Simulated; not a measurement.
# NaBa2AuO6, r2SCAN: a self-consistent calculation at fixed positions

Program: an electronic-structure code (development build), plane waves with its own PAW datasets. The cell is a crystal's, with a point defect. It was generated, and needn't be a real material.

## Input

Lengths are in Å, energies in eV and positions fractional. Keys for the starting density, mixing and convergence are left out.

```yaml
crystal:
  lattice:
    - [0.01987, 4.223104, 4.237921]
    - [4.095802, 0.044908, 4.212883]
    - [4.152896, 4.255161, -0.012186]
  atoms:
    - { symbol: Na, position: [0.49041, 0.472412, 0.516687] }
    - { symbol: Ba, position: [0.303705, 0.243831, 0.228938] }
    - { symbol: Ba, position: [0.74095, 0.723327, 0.762424] }
    - { symbol: Au, position: [0.998999, 0.013827, 0.990629] }
    - { symbol: O, position: [0.758818, 0.225835, 0.252694] }
    - { symbol: O, position: [0.245555, 0.776722, 0.208476] }
    - { symbol: O, position: [0.228867, 0.76235, 0.781507] }
    - { symbol: O, position: [0.770352, 0.251083, 0.764663] }
    - { symbol: O, position: [0.235067, 0.237477, 0.753621] }
    - { symbol: O, position: [0.796756, 0.77355, 0.228783] }
kpoints:
  mp_grid: { grid: [4, 4, 4], shift: [0.0, 0.0, 0.5] }
magnetization:
  spin_polarized: false
scf:
  occupations: { method: fermi_dirac }
  lower_state_search: "off"
hamiltonian:
  pseudopotentials: { kind: paw }
  xc: r2scan
basis:
  ecutwfc: 500
```

## Result

- Free energy: -29990.8291 eV per cell, -2999.0829 eV per atom (its zero depends on the PAW datasets)
- Energy extrapolated to zero smearing: -29990.6393 eV per cell
- Valence electrons: 84
- k-points at the start of the run: 32
- Spin: not polarised

Electrons near each atom are the smooth valence density's integral over a sphere (radii in Å: Na 1.40, Ba 1.40, Au 1.40, O 0.95). The spheres may overlap, only waves up to 11 Å⁻¹ are summed, and the values aren't ionic charges.

| Atom | Electrons |
|---|---|
| Na 1 | 8.71 |
| Ba 2 | 7.35 |
| Ba 3 | 7.34 |
| Au 4 | 19.03 |
| O 5 | 5.63 |
| O 6 | 5.62 |
| O 7 | 5.65 |
| O 8 | 5.66 |
| O 9 | 5.65 |
| O 10 | 5.65 |

Long-wave Fourier components of the smooth valence density, as its integral over the cell times exp(-iG·r), in electrons:

| h k l | d, Å | Re | Im |
|---|---|---|---|
| 0 0 1 | 4.874 | 12.5 | 1.85 |
| 1 1 1 | 4.854 | 15.0 | -1.72 |
| 1 0 0 | 4.823 | 8.92 | -0.25 |
| 0 1 0 | 4.785 | 9.93 | -2.83 |
| 1 1 0 | 4.231 | 21.8 | 1.69 |
| 1 0 1 | 4.216 | 21.5 | 0.29 |
| 0 1 1 | 4.114 | 21.5 | -0.38 |
| 2 1 1 | 2.991 | 16.4 | 2.57 |
| 0 1 -1 | 2.982 | 15.7 | 4.27 |
| 1 1 2 | 2.972 | 16.3 | 1.45 |
| 1 0 -1 | 2.963 | 15.6 | -1.70 |
| 1 2 1 | 2.936 | 15.5 | 1.02 |
| 1 -1 0 | 2.917 | 15.2 | -2.17 |
| 1 1 -1 | 2.553 | 1.07 | -2.97 |

This state isn't known to be the ground state.
